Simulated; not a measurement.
# Lu4Cl4O8H8, RPBE: a self-consistent calculation at fixed positions

Program: an electronic-structure code (development build), plane waves with its own PAW datasets. The cell is a slab in vacuum. It was generated, and needn't be a real material.

## Input

Lengths are in Å, energies in eV and positions fractional. Keys for the starting density, mixing and convergence are left out.

```yaml
crystal:
  lattice:
    - [6.241096, 0.0, 0.0]
    - [0.015035, 3.541904, 0.0]
    - [0.0, 0.0, 29.38284067]
  atoms:
    - { symbol: Lu, position: [0.01751, 0.251088, 0.49361608] }
    - { symbol: Lu, position: [0.738256, 0.240836, 0.70915558] }
    - { symbol: Lu, position: [0.517834, 0.731107, 0.45032439] }
    - { symbol: Lu, position: [0.258553, 0.775809, 0.66707471] }
    - { symbol: Cl, position: [0.138513, 0.763866, 0.34497353] }
    - { symbol: Cl, position: [0.887178, 0.757381, 0.5630154] }
    - { symbol: Cl, position: [0.655348, 0.273107, 0.38258021] }
    - { symbol: Cl, position: [0.374795, 0.236484, 0.5948108] }
    - { symbol: O, position: [0.897144, 0.742175, 0.45200712] }
    - { symbol: O, position: [0.623396, 0.741374, 0.67004831] }
    - { symbol: O, position: [0.635691, 0.249459, 0.4933546] }
    - { symbol: O, position: [0.373297, 0.256106, 0.71071551] }
    - { symbol: H, position: [0.948961, 0.733307, 0.42218147] }
    - { symbol: H, position: [0.682874, 0.7681, 0.63893387] }
    - { symbol: H, position: [0.843543, 0.225642, 0.30775597] }
    - { symbol: H, position: [0.584676, 0.236486, 0.52373358] }
    - { symbol: O, position: [0.536647, 0.733161, 0.28928449] }
    - { symbol: O, position: [0.273202, 0.735213, 0.5064536] }
    - { symbol: O, position: [0.267523, 0.254496, 0.4364844] }
    - { symbol: O, position: [0.006579, 0.260161, 0.65658226] }
    - { symbol: H, position: [0.601055, 0.761748, 0.32123719] }
    - { symbol: H, position: [0.327947, 0.7662, 0.53703197] }
    - { symbol: H, position: [0.208773, 0.245698, 0.40453652] }
    - { symbol: H, position: [0.928986, 0.257948, 0.62287714] }
kpoints:
  mp_grid: { grid: [3, 5, 1], shift: [0.0, 0.5, 0.0] }
magnetization:
  spin_polarized: false
scf:
  occupations: { method: fermi_dirac }
  lower_state_search: "off"
hamiltonian:
  pseudopotentials: { kind: paw }
  xc: rpbe
efield:
  axis: 3
  dipole_correction: true
basis:
  ecutwfc: 420
```

## Result

- Free energy: -68009.2326 eV per cell, -2833.7180 eV per atom (its zero depends on the PAW datasets)
- Energy extrapolated to zero smearing: -68009.1166 eV per cell
- Valence electrons: 184
- k-points at the start of the run: 8
- Spin: not polarised

Electrons near each atom are the smooth valence density's integral over a sphere (radii in Å: Lu 1.40, Cl 1.28, O 0.95, H 0.66). The spheres may overlap, only waves up to 11 Å⁻¹ are summed, and the values aren't ionic charges.

| Atom | Electrons |
|---|---|
| Lu 1 | 22.87 |
| Lu 2 | 22.87 |
| Lu 3 | 22.89 |
| Lu 4 | 22.83 |
| Cl 5 | 6.01 |
| Cl 6 | 6.28 |
| Cl 7 | 6.24 |
| Cl 8 | 6.27 |
| O 9 | 5.96 |
| O 10 | 5.92 |
| O 11 | 5.94 |
| O 12 | 5.64 |
| H 13 | 1.14 |
| H 14 | 0.99 |
| H 15 | 0.32 |
| H 16 | 1.11 |
| O 17 | 5.44 |
| O 18 | 5.91 |
| O 19 | 5.86 |
| O 20 | 5.78 |
| H 21 | 0.93 |
| H 22 | 1.06 |
| H 23 | 0.95 |
| H 24 | 0.76 |

Long-wave Fourier components of the smooth valence density, as its integral over the cell times exp(-iG·r), in electrons:

| h k l | d, Å | Re | Im |
|---|---|---|---|
| 0 0 1 | 29.383 | -126 | 38.2 |
| 0 0 2 | 14.691 | 22.1 | -17.3 |
| 0 0 3 | 9.794 | 15.7 | -41.8 |
| 0 0 4 | 7.346 | 27.0 | 70.7 |
| 1 0 0 | 6.241 | -10.6 | -1.44 |
| 1 0 1 | 6.105 | 1.82 | 9.17 |
| 1 0 -1 | 6.105 | 1.35 | 2.96 |
| 0 0 5 | 5.877 | -66.1 | -44.7 |
| 1 0 2 | 5.744 | 3.89 | -16.4 |
| 1 0 -2 | 5.744 | 21.5 | 0.05 |
| 1 0 3 | 5.263 | 0.25 | 9.72 |
| 1 0 -3 | 5.263 | -27.7 | -18.7 |
| 0 0 6 | 4.897 | 44.4 | 5.78 |
| 1 0 4 | 4.756 | 3.80 | -0.09 |

This state isn't known to be the ground state.
